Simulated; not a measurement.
# Sc4BSi7Rh4, r2SCAN: a self-consistent calculation at fixed positions

Program: an electronic-structure code (development build), plane waves with its own PAW datasets. The cell is a crystal's, with a point defect. It was generated, and needn't be a real material.

## Input

Lengths are in Å, energies in eV and positions fractional. Keys for the starting density, mixing and convergence are left out.

```yaml
crystal:
  lattice:
    - [6.343263, -0.024138, -0.00955]
    - [-0.015441, 4.084122, -0.004245]
    - [-0.014445, -0.010036, 9.612256]
  atoms:
    - { symbol: Sc, position: [0.215631, 0.213945, 0.321124] }
    - { symbol: Sc, position: [0.276366, 0.742551, 0.817671] }
    - { symbol: Sc, position: [0.706077, 0.193239, 0.174061] }
    - { symbol: Sc, position: [0.800006, 0.754446, 0.684937] }
    - { symbol: B, position: [0.228317, 0.292258, 0.013275] }
    - { symbol: Si, position: [0.270435, 0.771566, 0.528331] }
    - { symbol: Si, position: [0.745891, 0.24568, 0.45452] }
    - { symbol: Si, position: [0.713495, 0.68956, 0.9744] }
    - { symbol: Rh, position: [0.547586, 0.222975, 0.931593] }
    - { symbol: Rh, position: [0.927843, 0.748779, 0.361355] }
    - { symbol: Rh, position: [0.059186, 0.275741, 0.564891] }
    - { symbol: Rh, position: [0.405513, 0.850275, 0.095724] }
    - { symbol: Si, position: [0.956618, 0.279782, 0.819638] }
    - { symbol: Si, position: [0.514082, 0.79989, 0.356554] }
    - { symbol: Si, position: [0.44264, 0.284022, 0.687314] }
    - { symbol: Si, position: [0.072316, 0.78961, 0.156092] }
kpoints:
  mp_grid: { grid: [3, 5, 2], shift: [0.5, 0.0, 0.5] }
magnetization:
  spin_polarized: false
scf:
  occupations: { method: fermi_dirac }
  lower_state_search: "off"
hamiltonian:
  pseudopotentials: { kind: paw }
  xc: r2scan
basis:
  ecutwfc: 500
```

## Result

- Free energy: -38860.7177 eV per cell, -2428.7949 eV per atom (its zero depends on the PAW datasets)
- Energy extrapolated to zero smearing: -38860.6456 eV per cell
- Valence electrons: 143
- k-points at the start of the run: 15
- Spin: not polarised

Electrons near each atom are the smooth valence density's integral over a sphere (radii in Å: Sc 1.40, B 1.15, Si 1.40, Rh 1.40). The spheres may overlap, only waves up to 11 Å⁻¹ are summed, and the values aren't ionic charges.

| Atom | Electrons |
|---|---|
| Sc 1 | 9.85 |
| Sc 2 | 9.72 |
| Sc 3 | 9.83 |
| Sc 4 | 9.62 |
| B 5 | 2.51 |
| Si 6 | 3.66 |
| Si 7 | 3.68 |
| Si 8 | 3.83 |
| Rh 9 | 16.92 |
| Rh 10 | 16.69 |
| Rh 11 | 16.71 |
| Rh 12 | 16.91 |
| Si 13 | 3.40 |
| Si 14 | 3.63 |
| Si 15 | 3.42 |
| Si 16 | 3.93 |

Long-wave Fourier components of the smooth valence density, as its integral over the cell times exp(-iG·r), in electrons:

| h k l | d, Å | Re | Im |
|---|---|---|---|
| 0 0 1 | 9.612 | 2.52 | -7.29 |
| 1 0 0 | 6.343 | 0.54 | -4.22 |
| 1 0 -1 | 5.302 | -42.6 | 0.89 |
| 1 0 1 | 5.287 | -41.3 | -3.15 |
| 0 0 2 | 4.806 | 3.63 | 2.22 |
| 0 1 0 | 4.084 | 11.6 | -1.56 |
| 1 0 -2 | 3.836 | -6.86 | -6.47 |
| 1 0 2 | 3.825 | -6.61 | -0.85 |
| 0 1 -1 | 3.762 | 4.92 | 9.88 |
| 0 1 1 | 3.756 | 12.5 | -9.44 |
| 1 -1 0 | 3.446 | -9.72 | -5.23 |
| 1 1 0 | 3.422 | -10.2 | 1.81 |
| 1 -1 1 | 3.244 | -30.5 | -6.51 |
| 1 -1 -1 | 3.244 | -20.2 | -10.1 |

This state isn't known to be the ground state.
